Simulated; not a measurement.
# RbF3Co, r2SCAN +U: a self-consistent calculation at fixed positions

Program: an electronic-structure code (development build), plane waves with its own PAW datasets. The cell is a known structure type with other elements put in, then strained and with its atoms displaced. It was generated, and needn't be a real material.

## Input

Lengths are in Å, energies in eV and positions fractional. Keys for the starting density, mixing and convergence are left out.

```yaml
crystal:
  lattice:
    - [4.047781, -0.015915, -0.010214]
    - [-0.015915, 4.118681, 0.021257]
    - [-0.010214, 0.021257, 4.074251]
  atoms:
    - { symbol: Rb, position: [0.981367, 0.983388, 0.005975] }
    - { symbol: F, position: [0.966707, 0.543986, 0.464401] }
    - { symbol: F, position: [0.507708, 0.040068, 0.473993] }
    - { symbol: F, position: [0.491543, 0.525501, 0.996306] }
    - { symbol: Co, position: [0.500699, 0.528086, 0.574651] }
kpoints:
  mp_grid: { grid: [5, 5, 5], shift: [0.0, 0.0, 0.0] }
magnetization:
  spin_polarized: true
scf:
  occupations: { method: fermi_dirac, width: 0.014 }
hamiltonian:
  pseudopotentials: { kind: paw }
  xc: r2scan
  hubbard:
    projectors: all-electron-ortho-atomic
    sites: [{ species: Co, l: d, u_eff: 3.7 }]
basis:
  ecutwfc: 500
```

## Result

- Free energy: -10841.7567 eV per cell, -2168.3513 eV per atom (its zero depends on the PAW datasets)
- Energy extrapolated to zero smearing: -10841.7567 eV per cell
- Valence electrons: 47
- k-points at the start of the run: 63
- Spin: collinear
- Total spin moment of the cell: about 3.0 μB

Electrons near each atom are the smooth valence density's integral over a sphere (radii in Å: Rb 1.40, F 0.96, Co 1.39). The spheres may overlap, only waves up to 11 Å⁻¹ are summed, and the values aren't ionic charges. The spin moments are the program's own, from other spheres that don't overlap.

| Atom | Electrons | Spin moment, μB |
|---|---|---|
| Rb 1 | 7.52 | 0.00 |
| F 2 | 6.77 | 0.05 |
| F 3 | 6.76 | 0.05 |
| F 4 | 6.85 | 0.06 |
| Co 5 | 16.87 | 2.43 |

Eigenvalues of the Hubbard occupation matrices (spin up; spin down):

- Co 5 3d: 0.99 1.00 1.00 1.00 1.00; 0.04 0.07 0.10 1.00 1.00

Long-wave Fourier components of the smooth valence density, as its integral over the cell times exp(-iG·r), in electrons:

| h k l | d, Å | Re | Im |
|---|---|---|---|
| 0 1 0 | 4.118 | -14.1 | 4.19 |
| 0 0 1 | 4.074 | -12.8 | 3.84 |
| 1 0 0 | 4.048 | -14.6 | 1.99 |
| 0 1 1 | 2.912 | 8.34 | -6.16 |
| 1 -1 0 | 2.898 | 11.2 | -0.35 |
| 0 1 -1 | 2.881 | 10.1 | 4.67 |
| 1 0 -1 | 2.879 | 9.23 | 4.84 |
| 1 1 0 | 2.876 | 10.6 | 0.06 |
| 1 0 1 | 2.864 | 9.79 | -7.31 |
| 1 -1 -1 | 2.374 | 8.06 | -4.10 |
| 1 1 1 | 2.353 | 8.12 | 6.82 |
| 1 -1 1 | 2.349 | 4.91 | 9.00 |
| 1 1 -1 | 2.345 | 5.65 | -6.47 |
| 0 2 0 | 2.059 | 22.3 | -8.48 |

This state isn't known to be the ground state.
